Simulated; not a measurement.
# Bi2Ca2O6, r2SCAN: a self-consistent calculation at fixed positions

Program: an electronic-structure code (development build), plane waves with its own PAW datasets. The cell is a known structure type with other elements put in, at an estimated volume, with no exact symmetry. It was generated, and needn't be a real material.

## Input

Lengths are in Å, energies in eV and positions fractional. Keys for the starting density, mixing and convergence are left out.

```yaml
crystal:
  lattice:
    - [5.91135, 0.0, 0.0]
    - [-5.3e-05, 3.497405, -4.8339]
    - [-2.955569, 1.686222, 4.8339]
  atoms:
    - { symbol: Bi, position: [0.0863, 0.54186, 0.73753] }
    - { symbol: Bi, position: [0.5868, 0.0422, 0.7379] }
    - { symbol: Ca, position: [0.3075, 0.2047, 0.1768] }
    - { symbol: Ca, position: [0.8055, 0.7033, 0.179] }
    - { symbol: O, position: [0.016, 0.408, 0.206] }
    - { symbol: O, position: [0.464, 0.393, 0.041] }
    - { symbol: O, position: [0.529, 0.903, 0.064] }
    - { symbol: O, position: [0.633, 0.4, 0.663] }
    - { symbol: O, position: [0.984, 0.888, 0.652] }
    - { symbol: O, position: [0.116, 0.885, 0.204] }
kpoints:
  mp_grid: { grid: [4, 4, 4], shift: [0.0, 0.0, 0.0] }
magnetization:
  spin_polarized: false
scf:
  occupations: { method: fermi_dirac }
  lower_state_search: "off"
hamiltonian:
  pseudopotentials: { kind: paw }
  xc: r2scan
total_charge: 1
basis:
  ecutwfc: 500
```

## Result

- Free energy: -31883.3074 eV per cell, -3188.3307 eV per atom (its zero depends on the PAW datasets)
- Energy extrapolated to zero smearing: -31883.1379 eV per cell
- Valence electrons: 85
- k-points at the start of the run: 36
- Spin: not polarised

Electrons near each atom are the smooth valence density's integral over a sphere (radii in Å: Bi 1.40, Ca 1.40, O 0.95). The spheres may overlap, only waves up to 11 Å⁻¹ are summed, and the values aren't ionic charges.

| Atom | Electrons |
|---|---|
| Bi 1 | 12.36 |
| Bi 2 | 12.36 |
| Ca 3 | 9.03 |
| Ca 4 | 9.29 |
| O 5 | 5.53 |
| O 6 | 5.55 |
| O 7 | 5.54 |
| O 8 | 5.53 |
| O 9 | 5.55 |
| O 10 | 5.54 |

Long-wave Fourier components of the smooth valence density, as its integral over the cell times exp(-iG·r), in electrons:

| h k l | d, Å | Re | Im |
|---|---|---|---|
| 0 1 0 | 4.894 | -0.59 | 0.67 |
| 1 0 0 | 4.834 | 0.52 | 0.26 |
| 1 0 -1 | 4.834 | -0.99 | 0.35 |
| 0 1 -1 | 4.834 | -1.06 | -0.18 |
| 0 0 1 | 4.200 | 11.8 | 2.72 |
| 1 -1 0 | 4.199 | -5.66 | -11.7 |
| 1 1 -1 | 4.199 | 7.23 | -7.77 |
| 1 1 0 | 2.983 | -15.5 | 13.7 |
| 1 -1 -1 | 2.983 | 8.45 | 17.6 |
| 0 2 -1 | 2.983 | -9.10 | -17.0 |
| 1 -1 1 | 2.956 | -2.34 | -15.4 |
| 1 1 -2 | 2.956 | 9.84 | -13.5 |
| 2 0 -1 | 2.956 | -15.6 | -5.69 |
| 0 1 1 | 2.547 | 0.48 | -0.83 |

This state isn't known to be the ground state.
